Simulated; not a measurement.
# F6MgPdDy, PBE: a self-consistent calculation at fixed positions

Program: an electronic-structure code (development build), plane waves with its own PAW datasets. The cell is a crystal's, with a point defect. It was generated, and needn't be a real material.

## Input

Lengths are in Å, energies in eV and positions fractional. Keys for the starting density, mixing and convergence are left out.

```yaml
crystal:
  lattice:
    - [2.67245, 4.627242, 0.026131]
    - [-2.668344, 4.624872, 0.005145]
    - [0.017566, -3.067745, 4.818299]
  atoms:
    - { symbol: F, position: [0.262055, 0.57859, 0.738525] }
    - { symbol: F, position: [0.910904, 0.244151, 0.779128] }
    - { symbol: F, position: [0.647906, 0.86821, 0.772818] }
    - { symbol: F, position: [0.747665, 0.379388, 0.202248] }
    - { symbol: F, position: [0.106403, 0.736971, 0.225832] }
    - { symbol: F, position: [0.340262, 0.141922, 0.232038] }
    - { symbol: Mg, position: [0.489539, 0.508161, 0.506988] }
    - { symbol: Pd, position: [0.011579, 0.01477, 0.999331] }
    - { symbol: Dy, position: [0.081961, 0.163741, 0.518067] }
kpoints:
  mp_grid: { grid: [4, 4, 4], shift: [0.0, 0.0, 0.0] }
magnetization:
  spin_polarized: false
scf:
  occupations: { method: fermi_dirac }
  lower_state_search: "off"
hamiltonian:
  pseudopotentials: { kind: paw }
  xc: pbe
basis:
  ecutwfc: 420
```

## Result

- Free energy: -24350.9551 eV per cell, -2705.6617 eV per atom (its zero depends on the PAW datasets)
- Energy extrapolated to zero smearing: -24350.5146 eV per cell
- Valence electrons: 90
- k-points at the start of the run: 36
- Spin: not polarised

Electrons near each atom are the smooth valence density's integral over a sphere (radii in Å: F 0.96, Mg 1.40, Pd 1.40, Dy 1.40). The spheres may overlap, only waves up to 11 Å⁻¹ are summed, and the values aren't ionic charges.

| Atom | Electrons |
|---|---|
| F 1 | 6.73 |
| F 2 | 6.92 |
| F 3 | 6.71 |
| F 4 | 6.77 |
| F 5 | 6.76 |
| F 6 | 6.78 |
| Mg 7 | 9.26 |
| Pd 8 | 18.06 |
| Dy 9 | 18.57 |

Long-wave Fourier components of the smooth valence density, as its integral over the cell times exp(-iG·r), in electrons:

| h k l | d, Å | Re | Im |
|---|---|---|---|
| 0 0 1 | 4.829 | -4.19 | 2.37 |
| 1 0 0 | 4.421 | 22.4 | -10.1 |
| 0 1 0 | 4.400 | 12.1 | -15.8 |
| 1 1 -1 | 4.398 | 5.26 | 11.5 |
| 1 1 0 | 3.911 | 23.8 | -16.2 |
| 0 1 -1 | 3.903 | 16.5 | 9.08 |
| 1 0 -1 | 3.881 | 13.3 | 8.44 |
| 1 0 1 | 2.866 | 4.32 | 8.33 |
| 0 1 1 | 2.846 | 9.34 | 8.06 |
| 1 1 -2 | 2.842 | 18.4 | -11.8 |
| 2 1 -1 | 2.672 | 5.10 | 9.50 |
| 1 -1 0 | 2.670 | 18.4 | 8.58 |
| 1 2 -1 | 2.670 | 7.45 | 4.13 |
| 1 1 1 | 2.463 | 4.09 | 7.50 |

This state isn't known to be the ground state.
